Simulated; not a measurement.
# As2Ni2Y, a composed functional: a self-consistent calculation at fixed positions

Program: an electronic-structure code (development build), plane waves with its own PAW datasets. The cell is a known structure type with other elements put in, then strained and with its atoms displaced. It was generated, and needn't be a real material.

## Input

Lengths are in Å, energies in eV and positions fractional. Keys for the starting density, mixing and convergence are left out.

```yaml
crystal:
  lattice:
    - [0.014887, 3.94558, 0.015371]
    - [3.927425, 0.014887, -0.001595]
    - [1.973085, 1.961648, -4.790143]
  atoms:
    - { symbol: As, position: [0.362421, 0.363596, 0.252488] }
    - { symbol: As, position: [0.614008, 0.615249, 0.758575] }
    - { symbol: Ni, position: [0.742973, 0.251078, 0.503809] }
    - { symbol: Ni, position: [0.244307, 0.752501, 0.500895] }
    - { symbol: "Y", position: [0.002093, 0.006621, 0.995807] }
kpoints:
  mp_grid: { grid: [5, 5, 4], shift: [0.0, 0.5, 0.5] }
magnetization:
  spin_polarized: false
scf:
  occupations: { method: gaussian, width: 0.0157 }
  lower_state_search: "off"
hamiltonian:
  pseudopotentials: { kind: paw }
  xc:
    exchange: { pbe: { weight: 1.0, kappa: 1.241, mu: 0.1637 } }
    correlation: lyp
basis:
  ecutwfc: 420
```

## Result

- Free energy: -25117.7809 eV per cell, -5023.5562 eV per atom (its zero depends on the PAW datasets)
- Energy extrapolated to zero smearing: -25117.7808 eV per cell
- Valence electrons: 77
- k-points at the start of the run: 50
- Spin: not polarised

Electrons near each atom are the smooth valence density's integral over a sphere (radii in Å: As 1.40, Ni 1.38, Y 1.40). The spheres may overlap, only waves up to 11 Å⁻¹ are summed, and the values aren't ionic charges.

| Atom | Electrons |
|---|---|
| As 1 | 14.68 |
| As 2 | 14.66 |
| Ni 3 | 18.14 |
| Ni 4 | 18.15 |
| Y 5 | 9.02 |

Long-wave Fourier components of the smooth valence density, as its integral over the cell times exp(-iG·r), in electrons:

| h k l | d, Å | Re | Im |
|---|---|---|---|
| 0 0 1 | 4.797 | -23.7 | 0.67 |
| 1 0 0 | 3.659 | -9.51 | -1.27 |
| 1 0 1 | 3.639 | -10.0 | -0.56 |
| 0 1 1 | 3.636 | -9.73 | -0.62 |
| 0 1 0 | 3.634 | -9.24 | -1.32 |
| 1 1 1 | 2.794 | -2.55 | 1.53 |
| 1 -1 0 | 2.773 | -2.46 | -1.07 |
| 1 0 -1 | 2.494 | 16.6 | 1.19 |
| 0 1 2 | 2.481 | 15.6 | 0.02 |
| 0 1 -1 | 2.479 | 15.9 | 0.95 |
| 1 0 2 | 2.475 | 16.2 | 0.22 |
| 1 1 0 | 2.420 | 28.0 | 0.45 |
| 1 1 2 | 2.409 | 28.9 | 0.02 |
| 1 -1 -1 | 2.407 | 28.3 | 1.62 |

This state isn't known to be the ground state.
